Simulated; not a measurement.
# Al11Ni4, r2SCAN: a self-consistent calculation at fixed positions

Program: an electronic-structure code (development build), plane waves with its own PAW datasets. The cell is a known structure type with other elements put in, then strained and with its atoms displaced. It was generated, and needn't be a real material.

## Input

Lengths are in Å, energies in eV and positions fractional. Keys for the starting density, mixing and convergence are left out.

```yaml
crystal:
  lattice:
    - [5.079404, -0.057664, -0.045125]
    - [-2.39999, 8.791536, 0.003972]
    - [-0.956892, -0.19134, 4.87443]
  atoms:
    - { symbol: Al, position: [0.714924, 0.363872, 0.161584] }
    - { symbol: Al, position: [0.288168, 0.624808, 0.830584] }
    - { symbol: Al, position: [0.016989, 0.000699, 0.003033] }
    - { symbol: Al, position: [0.901042, 0.118994, 0.488488] }
    - { symbol: Al, position: [0.103975, 0.868722, 0.505115] }
    - { symbol: Ni, position: [0.859758, 0.401489, 0.690262] }
    - { symbol: Ni, position: [0.144159, 0.602393, 0.298044] }
    - { symbol: Al, position: [0.164133, 0.322647, 0.065791] }
    - { symbol: Al, position: [0.824603, 0.672333, 0.945434] }
    - { symbol: Al, position: [0.55159, 0.12895, 0.821621] }
    - { symbol: Al, position: [0.469046, 0.878919, 0.150897] }
    - { symbol: Ni, position: [0.400036, 0.134507, 0.337475] }
    - { symbol: Ni, position: [0.615769, 0.868804, 0.640677] }
    - { symbol: Al, position: [0.332441, 0.384795, 0.566266] }
    - { symbol: Al, position: [0.667881, 0.621082, 0.421616] }
kpoints:
  mp_grid: { grid: [4, 2, 4], shift: [0.0, 0.0, 0.5] }
magnetization:
  spin_polarized: false
scf:
  occupations: { method: fermi_dirac }
  lower_state_search: "off"
hamiltonian:
  pseudopotentials: { kind: paw }
  xc: r2scan
basis:
  ecutwfc: 500
```

## Result

- Free energy: -29329.5681 eV per cell, -1955.3045 eV per atom (its zero depends on the PAW datasets)
- Energy extrapolated to zero smearing: -29329.4757 eV per cell
- Valence electrons: 105
- k-points at the start of the run: 16
- Spin: not polarised

Electrons near each atom are the smooth valence density's integral over a sphere (radii in Å: Al 1.40, Ni 1.38). The spheres may overlap, only waves up to 11 Å⁻¹ are summed, and the values aren't ionic charges.

| Atom | Electrons |
|---|---|
| Al 1 | 2.33 |
| Al 2 | 2.30 |
| Al 3 | 2.32 |
| Al 4 | 2.16 |
| Al 5 | 2.15 |
| Ni 6 | 17.79 |
| Ni 7 | 17.81 |
| Al 8 | 2.34 |
| Al 9 | 2.32 |
| Al 10 | 2.19 |
| Al 11 | 2.15 |
| Ni 12 | 17.93 |
| Ni 13 | 17.88 |
| Al 14 | 2.33 |
| Al 15 | 2.34 |

Long-wave Fourier components of the smooth valence density, as its integral over the cell times exp(-iG·r), in electrons:

| h k l | d, Å | Re | Im |
|---|---|---|---|
| 0 1 0 | 8.755 | -4.55 | 0.05 |
| 0 0 1 | 4.865 | -27.4 | -1.82 |
| 1 -1 0 | 4.792 | -30.4 | 0.17 |
| 1 0 0 | 4.782 | -4.54 | 1.05 |
| 0 2 0 | 4.378 | 6.26 | -0.27 |
| 0 1 -1 | 4.334 | -1.91 | -0.09 |
| 0 1 1 | 4.176 | -5.30 | -1.23 |
| 1 0 -1 | 3.824 | 43.2 | -3.96 |
| 1 -2 0 | 3.795 | 46.4 | -0.52 |
| 1 1 0 | 3.779 | -29.7 | 1.79 |
| 1 -1 -1 | 3.773 | 26.3 | -2.67 |
| 0 2 -1 | 3.327 | 45.0 | -3.66 |
| 1 1 -1 | 3.286 | -12.9 | -0.41 |
| 1 -2 -1 | 3.192 | -12.7 | -0.16 |

This state isn't known to be the ground state.
